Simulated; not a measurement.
# SbCo, a composed functional: a self-consistent calculation at fixed positions

Program: an electronic-structure code (development build), plane waves with its own PAW datasets. The cell is a known structure type with other elements put in, then strained and with its atoms displaced. It was generated, and needn't be a real material.

## Input

Lengths are in Å, energies in eV and positions fractional. Keys for the starting density, mixing and convergence are left out.

```yaml
crystal:
  lattice:
    - [3.458305, -0.006752, 0.047451]
    - [-0.006752, 3.550868, 0.008591]
    - [0.047451, 0.008591, 3.533778]
  atoms:
    - { symbol: Sb, position: [0.513435, 0.541197, 0.530481] }
    - { symbol: Co, position: [0.01824, 0.894967, 0.956204] }
kpoints:
  mp_grid: { grid: [5, 5, 5], shift: [0.5, 0.0, 0.0] }
magnetization:
  spin_polarized: false
scf:
  occupations: { method: methfessel_paxton, width: 0.0414 }
  lower_state_search: "off"
hamiltonian:
  pseudopotentials: { kind: paw }
  xc: { exchange: b88, correlation: pbe }
basis:
  ecutwfc: 420
```

## Result

- Free energy: -11637.6983 eV per cell, -5818.8492 eV per atom (its zero depends on the PAW datasets)
- Energy extrapolated to zero smearing: -11637.6987 eV per cell
- Valence electrons: 32
- k-points at the start of the run: 63
- Spin: not polarised

Electrons near each atom are the smooth valence density's integral over a sphere (radii in Å: Sb 1.40, Co 1.39). The spheres may overlap, only waves up to 11 Å⁻¹ are summed, and the values aren't ionic charges.

| Atom | Electrons |
|---|---|
| Sb 1 | 13.02 |
| Co 2 | 16.28 |

Long-wave Fourier components of the smooth valence density, as the integral over the cell of the density times exp(-iG·r), in electrons:

| h k l | d, Å | Re | Im |
|---|---|---|---|
| 0 1 0 | 3.551 | 1.01 | 11.0 |
| 0 0 1 | 3.533 | 3.25 | 5.64 |
| 1 0 0 | 3.457 | 3.56 | -0.71 |
| 0 1 1 | 2.511 | 13.4 | 5.96 |
| 1 0 1 | 2.505 | 18.4 | -0.19 |
| 0 1 -1 | 2.498 | 18.0 | 3.78 |
| 1 -1 0 | 2.482 | 15.3 | -6.66 |
| 1 1 0 | 2.472 | 16.6 | 3.40 |
| 1 0 -1 | 2.438 | 17.5 | -3.49 |
| 1 1 1 | 2.048 | 1.45 | 10.2 |
| 1 -1 1 | 2.046 | 2.56 | -4.59 |
| 1 -1 -1 | 2.016 | -0.74 | -10.5 |
| 1 1 -1 | 2.004 | 3.46 | 3.45 |
| 0 2 0 | 1.775 | 6.47 | 5.87 |

This state isn't known to be the ground state. Spin polarisation was switched off, and a magnetic state may lie much lower.
